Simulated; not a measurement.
# Eu2In4Be4, a composed functional: a self-consistent calculation at fixed positions

Program: an electronic-structure code (development build), plane waves with its own PAW datasets. The cell is a known structure type with other elements put in, then strained and with its atoms displaced. It was generated, and needn't be a real material.

## Input

Lengths are in Å, energies in eV and positions fractional. Keys for the starting density, mixing and convergence are left out.

```yaml
crystal:
  lattice:
    - [3.836669, 0.001583, -0.002106]
    - [-1.916964, 3.313822, -0.003547]
    - [-0.009077, -0.022892, 16.448903]
  atoms:
    - { symbol: Eu, position: [0.005438, 0.96468, 0.009347] }
    - { symbol: Eu, position: [0.031403, 0.034302, 0.49617] }
    - { symbol: In, position: [0.628381, 0.316641, 0.180288] }
    - { symbol: In, position: [0.342091, 0.661635, 0.665182] }
    - { symbol: In, position: [0.665219, 0.305875, 0.332598] }
    - { symbol: In, position: [0.282296, 0.585495, 0.821558] }
    - { symbol: Be, position: [0.359678, 0.633355, 0.115176] }
    - { symbol: Be, position: [0.638485, 0.243841, 0.605028] }
    - { symbol: Be, position: [0.367473, 0.631294, 0.391424] }
    - { symbol: Be, position: [0.701722, 0.3871, 0.894387] }
kpoints:
  mp_grid: { grid: [5, 5, 2], shift: [0.5, 0.5, 0.5] }
magnetization:
  spin_polarized: false
scf:
  occupations: { method: fermi_dirac, width: 0.0212 }
  lower_state_search: "off"
hamiltonian:
  pseudopotentials: { kind: paw }
  xc:
    exchange: { pbe: { weight: 1.0, kappa: 0.95, mu: 0.2504 } }
    correlation: pbe
basis:
  ecutwfc: 420
```

## Result

- Free energy: -40472.4064 eV per cell, -4047.2406 eV per atom (its zero depends on the PAW datasets)
- Energy extrapolated to zero smearing: -40472.3763 eV per cell
- Valence electrons: 94
- k-points at the start of the run: 25
- Spin: not polarised

Electrons near each atom are the smooth valence density's integral over a sphere (radii in Å: Eu 1.40, In 1.40, Be 1.31). The spheres may overlap, only waves up to 11 Å⁻¹ are summed, and the values aren't ionic charges.

| Atom | Electrons |
|---|---|
| Eu 1 | 14.78 |
| Eu 2 | 14.82 |
| In 3 | 11.68 |
| In 4 | 11.68 |
| In 5 | 11.71 |
| In 6 | 11.60 |
| Be 7 | 1.95 |
| Be 8 | 2.00 |
| Be 9 | 1.99 |
| Be 10 | 1.84 |

Long-wave Fourier components of the smooth valence density, as its integral over the cell times exp(-iG·r), in electrons:

| h k l | d, Å | Re | Im |
|---|---|---|---|
| 0 0 1 | 16.449 | -1.93 | -1.66 |
| 0 0 2 | 8.224 | 5.38 | -1.09 |
| 0 0 3 | 5.483 | 0.28 | -2.49 |
| 0 0 4 | 4.112 | 6.55 | -1.70 |
| 1 0 0 | 3.322 | 2.96 | -4.17 |
| 1 -1 0 | 3.319 | 5.07 | -0.86 |
| 0 1 0 | 3.315 | 1.29 | -4.12 |
| 0 0 5 | 3.290 | 4.73 | -4.64 |
| 1 0 -1 | 3.258 | -21.2 | -1.95 |
| 1 0 1 | 3.255 | 24.5 | 3.52 |
| 1 -1 1 | 3.254 | -22.3 | -2.88 |
| 1 -1 -1 | 3.254 | 25.7 | -4.06 |
| 0 1 -1 | 3.251 | 20.1 | 8.65 |
| 0 1 1 | 3.248 | -22.9 | -1.44 |

A later search on this cell and these settings reached a state 1.1 meV per atom lower, so the state above isn't the ground state.
